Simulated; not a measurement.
# YAs, HSE06 with spin-orbit coupling: a self-consistent calculation at fixed positions

Program: an electronic-structure code (development build), plane waves with its own PAW datasets. The cell matches entry 7222977 of the Crystallography Open Database, at 1.028 times its volume per atom.

## Input

Lengths are in Å, energies in eV and positions fractional. Keys for the starting density, mixing and convergence are left out.

```yaml
crystal:
  lattice:
    - [0.0, 2.932169, 2.932169]
    - [2.932169, 0.0, 2.932169]
    - [2.932169, 2.932169, 0.0]
  atoms:
    - { symbol: "Y", position: [0.5, 0.5, 0.5] }
    - { symbol: As, position: [0.0, 0.0, 0.0] }
kpoints:
  mp_grid: { grid: [3, 3, 3], shift: [0, 0, 0] }
magnetization:
  noncollinear: true
  spin_orbit: true
scf:
  occupations: { method: fermi_dirac, width: 0.1271 }
hamiltonian:
  pseudopotentials: { kind: paw_fr }
  xc: hse06
basis:
  ecutwfc: 420
```

## Result

The hybrid ran on the mesh above. Its free energy and density were then corrected to a 5×5×5 mesh, by adding the change that a PBE run showed between the two meshes.

- Free energy: -8710.1867 eV per cell, -4355.0933 eV per atom (its zero depends on the PAW datasets)
- Valence electrons: 26
- k-points at the start of the run: 4
- Spin: spinor wavefunctions, with every site's spin moment under 0.01 μB

Electrons near each atom are the smooth valence density's integral over a sphere (radii in Å: Y 1.40, As 1.40). The spheres may overlap, only waves up to 11 Å⁻¹ are summed, and the values aren't ionic charges.

| Atom | Electrons |
|---|---|
| Y 1 | 8.78 |
| As 2 | 14.26 |

Long-wave Fourier components of the smooth valence density, as its integral over the cell times exp(-iG·r), in electrons:

| h k l | d, Å | Re | Im |
|---|---|---|---|
| 0 0 1 | 3.386 | 5.05 | 0.00 |
| 0 1 0 | 3.386 | 5.05 | 0.00 |
| 1 0 0 | 3.386 | 5.05 | 0.00 |
| 1 1 1 | 3.386 | 5.05 | 0.00 |
| 0 1 1 | 2.932 | 15.0 | 0.00 |
| 1 0 1 | 2.932 | 15.0 | 0.00 |
| 1 1 0 | 2.932 | 15.0 | 0.00 |
| 0 1 -1 | 2.073 | 10.4 | 0.00 |
| 1 0 -1 | 2.073 | 10.4 | 0.00 |
| 1 1 2 | 2.073 | 10.4 | 0.00 |
| 1 -1 0 | 2.073 | 10.4 | 0.00 |
| 1 2 1 | 2.073 | 10.4 | 0.00 |
| 2 1 1 | 2.073 | 10.4 | 0.00 |
| 0 1 2 | 1.768 | 4.00 | 0.00 |

This state isn't known to be the ground state.
